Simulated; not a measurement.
# Sr4Au4Bi4, PBE: a self-consistent calculation at fixed positions

Program: an electronic-structure code (development build), plane waves with its own PAW datasets. The cell is a crystal's, with a point defect. It was generated, and needn't be a real material.

## Input

Lengths are in Å, energies in eV and positions fractional. Keys for the starting density, mixing and convergence are left out.

```yaml
crystal:
  lattice:
    - [7.135438, 4.070246, -0.022527]
    - [-2.416929, 4.136843, -0.028807]
    - [0.005682, -0.056912, 8.668998]
  atoms:
    - { symbol: Sr, position: [0.158621, 0.500926, 0.242822] }
    - { symbol: Au, position: [0.66736, 0.019199, 0.236894] }
    - { symbol: Sr, position: [0.338511, 0.995771, 0.763052] }
    - { symbol: Sr, position: [0.836732, 0.518428, 0.744762] }
    - { symbol: Au, position: [0.020429, 0.004188, 0.004444] }
    - { symbol: Au, position: [0.501337, 0.494381, 0.999733] }
    - { symbol: Au, position: [0.998501, 0.98753, 0.504357] }
    - { symbol: Sr, position: [0.507625, 0.51979, 0.49131] }
    - { symbol: Bi, position: [0.160826, 0.485492, 0.756273] }
    - { symbol: Bi, position: [0.681984, 0.003952, 0.750143] }
    - { symbol: Bi, position: [0.348021, 0.987128, 0.257323] }
    - { symbol: Bi, position: [0.838063, 0.492249, 0.25152] }
kpoints:
  mp_grid: { grid: [3, 4, 2], shift: [0.0, 0.0, 0.5] }
magnetization:
  spin_polarized: false
scf:
  occupations: { method: fermi_dirac }
  lower_state_search: "off"
hamiltonian:
  pseudopotentials: { kind: paw }
  xc: pbe
basis:
  ecutwfc: 420
```

## Result

- Free energy: -116357.2107 eV per cell, -9696.4342 eV per atom (its zero depends on the PAW datasets)
- Energy extrapolated to zero smearing: -116357.1105 eV per cell
- Valence electrons: 176
- k-points at the start of the run: 12
- Spin: not polarised

Electrons near each atom are the smooth valence density's integral over a sphere (radii in Å: Sr 1.40, Au 1.40, Bi 1.40). The spheres may overlap, only waves up to 11 Å⁻¹ are summed, and the values aren't ionic charges.

| Atom | Electrons |
|---|---|
| Sr 1 | 8.33 |
| Au 2 | 17.87 |
| Sr 3 | 8.29 |
| Sr 4 | 8.41 |
| Au 5 | 17.68 |
| Au 6 | 17.65 |
| Au 7 | 17.66 |
| Sr 8 | 8.06 |
| Bi 9 | 13.08 |
| Bi 10 | 13.15 |
| Bi 11 | 13.05 |
| Bi 12 | 12.96 |

Long-wave Fourier components of the smooth valence density, as the integral over the cell of the density times exp(-iG·r), in electrons:

| h k l | d, Å | Re | Im |
|---|---|---|---|
| 0 0 1 | 8.668 | 11.2 | -9.32 |
| 1 0 0 | 8.214 | 5.66 | 7.88 |
| 1 0 -1 | 5.979 | -16.8 | -8.91 |
| 1 0 1 | 5.946 | -2.24 | 3.95 |
| 0 1 0 | 4.791 | 17.3 | -0.66 |
| 0 0 2 | 4.334 | -26.2 | -1.16 |
| 0 1 -1 | 4.215 | -6.57 | 4.66 |
| 0 1 1 | 4.172 | -8.68 | -10.8 |
| 1 -1 0 | 4.157 | 9.87 | 5.52 |
| 1 1 0 | 4.120 | 12.9 | 6.61 |
| 2 0 0 | 4.107 | 14.4 | -9.57 |
| 1 0 -2 | 3.842 | 7.33 | -7.13 |
| 1 0 2 | 3.825 | 14.8 | -11.5 |
| 1 -1 1 | 3.760 | 0.33 | 8.81 |

This state isn't known to be the ground state.
